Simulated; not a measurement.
# Co2Na2O4, r2SCAN: a self-consistent calculation at fixed positions

Program: an electronic-structure code (development build), plane waves with its own PAW datasets. The cell is a known structure type with other elements put in, at an estimated volume. It was generated, and needn't be a real material.

## Input

Lengths are in Å, energies in eV and positions fractional. Keys for the starting density, mixing and convergence are left out.

```yaml
crystal:
  lattice:
    - [1.488658, 0.85948, 5.422802]
    - [-1.488658, 2.578431, 0.0]
    - [1.488658, 4.297382, -5.422802]
  atoms:
    - { symbol: Co, position: [0.0, 0.5, 0.5], spin: 3.0 }
    - { symbol: Co, position: [0.5, 0.5, 0.0], spin: 3.0 }
    - { symbol: Na, position: [0.0, 0.0, 0.0] }
    - { symbol: Na, position: [0.5, 0.0, 0.5] }
    - { symbol: O, position: [0.47, 0.235, 0.765] }
    - { symbol: O, position: [0.97, 0.235, 0.265] }
    - { symbol: O, position: [0.03, 0.765, 0.735] }
    - { symbol: O, position: [0.53, 0.765, 0.235] }
kpoints:
  mp_grid: { grid: [4, 7, 4], shift: [0.5, 0.5, 0.0] }
magnetization:
  spin_polarized: true
scf:
  occupations: { method: fermi_dirac, width: 0.0136 }
hamiltonian:
  pseudopotentials: { kind: paw }
  xc: r2scan
basis:
  ecutwfc: 500
```

## Result

- Free energy: -15516.0494 eV per cell, -1939.5062 eV per atom (its zero depends on the PAW datasets)
- Energy extrapolated to zero smearing: -15516.0494 eV per cell
- Valence electrons: 76
- k-points at the start of the run: 56
- Spin: collinear, with every site's spin moment under 0.01 μB

Electrons near each atom are the smooth valence density's integral over a sphere (radii in Å: Co 1.39, Na 1.40, O 0.95). The spheres may overlap, only waves up to 11 Å⁻¹ are summed, and the values aren't ionic charges.

| Atom | Electrons |
|---|---|
| Co 1 | 16.84 |
| Co 2 | 16.84 |
| Na 3 | 8.50 |
| Na 4 | 8.50 |
| O 5 | 5.65 |
| O 6 | 5.65 |
| O 7 | 5.65 |
| O 8 | 5.65 |

Long-wave Fourier components of the smooth valence density, as its integral over the cell times exp(-iG·r), in electrons:

| h k l | d, Å | Re | Im |
|---|---|---|---|
| 1 0 -1 | 5.423 | -20.6 | 0.00 |
| 2 0 -2 | 2.711 | 22.1 | 0.00 |
| 1 0 1 | 2.547 | -8.84 | 0.00 |
| 0 1 0 | 2.547 | -8.83 | 0.00 |
| 0 1 2 | 2.547 | -8.84 | 0.00 |
| 1 1 1 | 2.458 | 19.3 | 0.00 |
| 1 -1 -1 | 2.458 | 19.3 | 0.00 |
| 0 0 2 | 2.458 | 19.3 | 0.00 |
| 2 0 0 | 2.178 | 44.3 | 0.00 |
| 1 1 -1 | 2.178 | 44.3 | 0.00 |
| 1 -1 -3 | 2.178 | 44.3 | 0.00 |
| 2 1 0 | 2.021 | -3.10 | 0.00 |
| 2 -1 -2 | 2.021 | -3.08 | 0.00 |
| 1 0 -3 | 2.021 | -3.10 | 0.00 |

This state isn't known to be the ground state.
